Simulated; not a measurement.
# S, r2SCAN: a self-consistent calculation at fixed positions

Program: an electronic-structure code (development build), plane waves with its own PAW datasets. The system is an isolated atom, molecule or cluster in a periodic box.

## Input

Lengths are in Å, energies in eV and positions fractional. Keys for the starting density, mixing and convergence are left out.

```yaml
crystal:
  lattice:
    - [8.369795, 0.0, 0.0]
    - [0.0, 10.727936, 0.0]
    - [0.0, 0.0, 10.818438]
  atoms:
    - { symbol: S, position: [0.837697, 0.218024, 0.468074] }
kpoints:
  mp_grid: { grid: [1, 1, 1], shift: [0.0, 0.0, 0.0] }
magnetization:
  spin_polarized: false
scf:
  occupations: { method: cold, width: 0.0774 }
  lower_state_search: "off"
hamiltonian:
  pseudopotentials: { kind: paw }
  xc: r2scan
basis:
  ecutwfc: 500
```

## Result

- Free energy: -901.3815 eV per cell, -901.3815 eV per atom (its zero depends on the PAW datasets)
- Energy extrapolated to zero smearing: -901.3626 eV per cell
- Valence electrons: 6
- k-points at the start of the run: 1
- Spin: not polarised

Electrons near each atom are the smooth valence density's integral over a sphere (radii in Å: S 1.32). The spheres may overlap, only waves up to 11 Å⁻¹ are summed, and the values aren't ionic charges.

| Atom | Electrons |
|---|---|
| S 1 | 4.69 |

Long-wave Fourier components of the smooth valence density, as its integral over the cell times exp(-iG·r), in electrons:

| h k l | d, Å | Re | Im |
|---|---|---|---|
| 0 0 1 | 10.818 | -5.48 | -1.11 |
| 0 1 0 | 10.728 | 1.11 | -5.47 |
| 1 0 0 | 8.370 | 2.79 | 4.54 |
| 0 1 1 | 7.618 | -2.03 | 4.79 |
| 0 1 -1 | 7.618 | 0.00 | 5.20 |
| 1 0 1 | 6.620 | -1.71 | -4.67 |
| 1 0 -1 | 6.620 | -3.39 | -3.63 |
| 1 1 0 | 6.599 | 4.66 | -1.70 |
| 1 -1 0 | 6.599 | -3.63 | 3.39 |
| 1 1 1 | 5.634 | -4.58 | 0.69 |
| 1 1 -1 | 5.634 | -3.95 | 2.42 |
| 1 -1 1 | 5.634 | 3.95 | -2.43 |
| 1 -1 -1 | 5.634 | 2.68 | -3.78 |
| 0 0 2 | 5.409 | 4.17 | 1.77 |

This state isn't known to be the ground state.
